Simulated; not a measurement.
# NaCd, PBE: a self-consistent calculation at fixed positions

Program: an electronic-structure code (development build), plane waves with its own PAW datasets. The cell is a known structure type with other elements put in, at an estimated volume. It was generated, and needn't be a real material.

## Input

Lengths are in Å, energies in eV and positions fractional. Keys for the starting density, mixing and convergence are left out.

```yaml
crystal:
  lattice:
    - [3.182776, 0.0, 0.0]
    - [0.0, 3.182776, 0.0]
    - [0.0, 0.0, 4.217406]
  atoms:
    - { symbol: Na, position: [0.0, 0.0, 0.0] }
    - { symbol: Cd, position: [0.5, 0.5, 0.5] }
kpoints:
  mp_grid: { grid: [6, 6, 4], shift: [0.5, 0.5, 0.5] }
magnetization:
  spin_polarized: false
scf:
  occupations: { method: fermi_dirac }
  lower_state_search: "off"
hamiltonian:
  pseudopotentials: { kind: paw }
  xc: pbe
basis:
  ecutwfc: 420
```

## Result

- Free energy: -9740.8201 eV per cell, -4870.4100 eV per atom (its zero depends on the PAW datasets)
- Energy extrapolated to zero smearing: -9740.8051 eV per cell
- Valence electrons: 29
- k-points at the start of the run: 12
- Spin: not polarised

Electrons near each atom are the smooth valence density's integral over a sphere (radii in Å: Na 1.40, Cd 1.40). The spheres may overlap, only waves up to 11 Å⁻¹ are summed, and the values aren't ionic charges.

| Atom | Electrons |
|---|---|
| Na 1 | 8.42 |
| Cd 2 | 18.75 |

Long-wave Fourier components of the smooth valence density, as its integral over the cell times exp(-iG·r), in electrons:

| h k l | d, Å | Re | Im |
|---|---|---|---|
| 0 0 1 | 4.217 | -8.64 | 0.00 |
| 0 1 0 | 3.183 | -7.16 | 0.00 |
| 1 0 0 | 3.183 | -7.16 | 0.00 |
| 0 1 1 | 2.541 | 18.0 | 0.00 |
| 0 1 -1 | 2.541 | 18.0 | 0.00 |
| 1 0 1 | 2.541 | 18.0 | 0.00 |
| 1 0 -1 | 2.541 | 18.0 | 0.00 |
| 1 1 0 | 2.251 | 16.3 | 0.00 |
| 1 -1 0 | 2.251 | 16.3 | 0.00 |
| 0 0 2 | 2.109 | 15.4 | 0.00 |
| 1 1 1 | 1.986 | -3.83 | 0.00 |
| 1 1 -1 | 1.986 | -3.83 | 0.00 |
| 1 -1 1 | 1.986 | -3.83 | 0.00 |
| 1 -1 -1 | 1.986 | -3.83 | 0.00 |

This state isn't known to be the ground state.
